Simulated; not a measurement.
# TlPr3, PBE +U: a self-consistent calculation at fixed positions

Program: an electronic-structure code (development build), plane waves with its own PAW datasets. The cell is strained, with displaced atoms. It was generated, and needn't be a real material.

## Input

Lengths are in Å, energies in eV and positions fractional. Keys for the starting density, mixing and convergence are left out.

```yaml
crystal:
  lattice:
    - [5.003506, -0.007652, 0.009656]
    - [-0.007652, 4.939795, -0.020477]
    - [0.009656, -0.020477, 5.007878]
  atoms:
    - { symbol: Tl, position: [0.975838, 0.013115, 0.007579] }
    - { symbol: Pr, position: [0.08015, 0.499047, 0.501979] }
    - { symbol: Pr, position: [0.566825, 0.995219, 0.533002] }
    - { symbol: Pr, position: [0.539381, 0.458237, 0.00107] }
kpoints:
  mp_grid: { grid: [4, 4, 4], shift: [0.0, 0.5, 0.5] }
magnetization:
  spin_polarized: true
scf:
  occupations: { method: fermi_dirac }
hamiltonian:
  pseudopotentials: { kind: paw }
  xc: pbe
  hubbard:
    projectors: all-electron-ortho-atomic
    sites: [{ species: Pr, l: f, u: 5.18, j: 0.43 }]
basis:
  ecutwfc: 420
```

## Result

- Free energy: -32247.0487 eV per cell, -8061.7622 eV per atom (its zero depends on the PAW datasets)
- Energy extrapolated to zero smearing: -32246.9760 eV per cell
- Valence electrons: 52
- k-points at the start of the run: 32
- Spin: collinear
- Total spin moment of the cell: about 7.3 μB

Electrons near each atom are the smooth valence density's integral over a sphere (radii in Å: Tl 1.40, Pr 1.40). The spheres may overlap, only waves up to 11 Å⁻¹ are summed, and the values aren't ionic charges. The spin moments are the program's own, from other spheres that don't overlap.

| Atom | Electrons | Spin moment, μB |
|---|---|---|
| Tl 1 | 11.41 | -0.03 |
| Pr 2 | 10.45 | 2.27 |
| Pr 3 | 10.49 | 2.18 |
| Pr 4 | 10.49 | 2.17 |

Long-wave Fourier components of the smooth valence density, as its integral over the cell times exp(-iG·r), in electrons:

| h k l | d, Å | Re | Im |
|---|---|---|---|
| 0 0 1 | 5.008 | 1.14 | 1.49 |
| 1 0 0 | 5.003 | 0.75 | 3.15 |
| 0 1 0 | 4.940 | 1.24 | -3.02 |
| 1 0 1 | 3.546 | 1.09 | 1.91 |
| 1 0 -1 | 3.533 | 2.05 | 5.00 |
| 0 1 -1 | 3.531 | 1.78 | -3.55 |
| 1 -1 0 | 3.521 | 1.79 | 4.80 |
| 1 1 0 | 3.510 | 2.66 | 6.45 |
| 0 1 1 | 3.502 | 1.63 | -1.60 |
| 1 -1 1 | 2.892 | 19.7 | -7.17 |
| 1 1 -1 | 2.878 | 21.5 | -2.50 |
| 1 1 1 | 2.870 | 20.5 | -5.26 |
| 1 -1 -1 | 2.869 | 20.4 | -4.40 |
| 0 0 2 | 2.504 | 17.5 | -2.36 |

This state isn't known to be the ground state. An open f shell has many self-consistent states, and a run often ends in a higher one.
